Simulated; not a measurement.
# Zn2F4, r2SCAN: a self-consistent calculation at fixed positions

Program: an electronic-structure code (development build), plane waves with its own PAW datasets. The cell matches entry 9009079 of the Crystallography Open Database, at 1.036 times its volume per atom.

## Input

Lengths are in Å, energies in eV and positions fractional. Keys for the starting density, mixing and convergence are left out.

```yaml
crystal:
  lattice:
    - [4.75907697, 0.0, 0.0]
    - [0.0, 4.75907697, 0.0]
    - [0.0, 0.0, 3.17059312]
  atoms:
    - { symbol: Zn, position: [0.0, 0.0, 0.0] }
    - { symbol: Zn, position: [0.5, 0.5, 0.5] }
    - { symbol: F, position: [0.303, 0.303, 0.0] }
    - { symbol: F, position: [0.197, 0.803, 0.5] }
    - { symbol: F, position: [0.697, 0.697, 0.0] }
    - { symbol: F, position: [0.803, 0.197, 0.5] }
kpoints:
  mp_grid: { grid: [4, 4, 6], shift: [0.5, 0.5, 0.0] }
magnetization:
  spin_polarized: false
scf:
  occupations: { method: cold, width: 0.2463 }
  lower_state_search: "off"
hamiltonian:
  pseudopotentials: { kind: paw }
  xc: r2scan
basis:
  ecutwfc: 500
```

## Result

- Free energy: -9894.2720 eV per cell, -1649.0453 eV per atom (its zero depends on the PAW datasets)
- Energy extrapolated to zero smearing: -9894.2720 eV per cell
- Valence electrons: 52
- k-points at the start of the run: 12
- Spin: not polarised

Electrons near each atom are the smooth valence density's integral over a sphere (radii in Å: Zn 1.40, F 0.96). The spheres may overlap, only waves up to 11 Å⁻¹ are summed, and the values aren't ionic charges.

| Atom | Electrons |
|---|---|
| Zn 1 | 11.44 |
| Zn 2 | 11.44 |
| F 3 | 6.76 |
| F 4 | 6.76 |
| F 5 | 6.76 |
| F 6 | 6.76 |

Long-wave Fourier components of the smooth valence density, as its integral over the cell times exp(-iG·r), in electrons:

| h k l | d, Å | Re | Im |
|---|---|---|---|
| 1 1 0 | 3.365 | 20.1 | 0.00 |
| 1 -1 0 | 3.365 | 20.1 | 0.00 |
| 0 1 1 | 2.639 | 8.99 | 0.00 |
| 0 1 -1 | 2.639 | 8.99 | 0.00 |
| 1 0 1 | 2.639 | 8.99 | 0.00 |
| 1 0 -1 | 2.639 | 8.99 | 0.00 |
| 0 2 0 | 2.380 | -0.04 | 0.00 |
| 2 0 0 | 2.380 | -0.04 | 0.00 |
| 1 1 1 | 2.308 | -16.5 | 0.00 |
| 1 1 -1 | 2.308 | -16.5 | 0.00 |
| 1 -1 1 | 2.308 | 16.5 | 0.00 |
| 1 -1 -1 | 2.308 | 16.5 | 0.00 |
| 1 2 0 | 2.128 | 9.99 | 0.00 |
| 1 -2 0 | 2.128 | -9.99 | 0.00 |

This state isn't known to be the ground state.
